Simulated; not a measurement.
# Ce2Si2O8, a composed functional: a self-consistent calculation at fixed positions

Program: an electronic-structure code (development build), plane waves with its own PAW datasets. The cell is strained, with displaced atoms. It was generated, and needn't be a real material.

## Input

Lengths are in Å, energies in eV and positions fractional. Keys for the starting density, mixing and convergence are left out.

```yaml
crystal:
  lattice:
    - [-3.535604, 3.686278, 3.257794]
    - [3.579083, -3.473272, 3.067441]
    - [3.41416, 3.351828, -3.01862]
  atoms:
    - { symbol: Ce, position: [0.875749, 0.098802, 0.715869] }
    - { symbol: Ce, position: [0.114119, 0.895999, 0.251388] }
    - { symbol: Si, position: [0.39439, 0.641214, 0.759939] }
    - { symbol: Si, position: [0.649853, 0.373672, 0.245615] }
    - { symbol: O, position: [0.282221, 0.175536, 0.04529] }
    - { symbol: O, position: [0.213258, 0.609839, 0.916143] }
    - { symbol: O, position: [0.587229, 0.186113, 0.391518] }
    - { symbol: O, position: [0.212183, 0.281194, 0.583435] }
    - { symbol: O, position: [0.712308, 0.796665, 0.906823] }
    - { symbol: O, position: [0.782348, 0.73445, 0.42984] }
    - { symbol: O, position: [0.373899, 0.801895, 0.575605] }
    - { symbol: O, position: [0.797679, 0.350739, 0.05857] }
kpoints:
  mp_grid: { grid: [4, 4, 4], shift: [0.5, 0.0, 0.0] }
magnetization:
  spin_polarized: false
scf:
  occupations: { method: fermi_dirac }
  lower_state_search: "off"
hamiltonian:
  pseudopotentials: { kind: paw }
  xc: { exchange: b88, correlation: lyp }
basis:
  ecutwfc: 420
```

## Result

- Free energy: -19038.9831 eV per cell, -1586.5819 eV per atom (its zero depends on the PAW datasets)
- Energy extrapolated to zero smearing: -19038.9812 eV per cell
- Valence electrons: 80
- k-points at the start of the run: 32
- Spin: not polarised

Electrons near each atom are the smooth valence density's integral over a sphere (radii in Å: Ce 1.40, Si 1.40, O 0.95). The spheres may overlap, only waves up to 11 Å⁻¹ are summed, and the values aren't ionic charges.

| Atom | Electrons |
|---|---|
| Ce 1 | 9.48 |
| Ce 2 | 9.31 |
| Si 3 | 7.75 |
| Si 4 | 6.89 |
| O 5 | 5.73 |
| O 6 | 5.85 |
| O 7 | 5.92 |
| O 8 | 5.83 |
| O 9 | 5.92 |
| O 10 | 5.84 |
| O 11 | 5.85 |
| O 12 | 5.84 |

Long-wave Fourier components of the smooth valence density, as its integral over the cell times exp(-iG·r), in electrons:

| h k l | d, Å | Re | Im |
|---|---|---|---|
| 1 -1 0 | 5.044 | 2.80 | 0.92 |
| 0 0 1 | 4.869 | -0.62 | 1.63 |
| 1 0 0 | 4.862 | 2.77 | -0.48 |
| 0 1 0 | 4.722 | 8.42 | -0.03 |
| 1 0 -1 | 4.649 | 2.74 | -0.69 |
| 0 1 -1 | 4.544 | -3.91 | 0.01 |
| 1 -1 1 | 3.511 | -24.2 | 0.71 |
| 1 -1 -1 | 3.495 | 20.6 | -2.80 |
| 1 1 -1 | 3.157 | 0.75 | 0.09 |
| 2 -1 0 | 2.907 | 5.83 | 1.69 |
| 1 0 1 | 2.855 | 6.14 | 0.27 |
| 2 -1 -1 | 2.855 | -5.59 | -2.62 |
| 0 1 1 | 2.821 | -7.59 | -2.58 |
| 1 -2 0 | 2.817 | 10.2 | -3.98 |

This state isn't known to be the ground state.
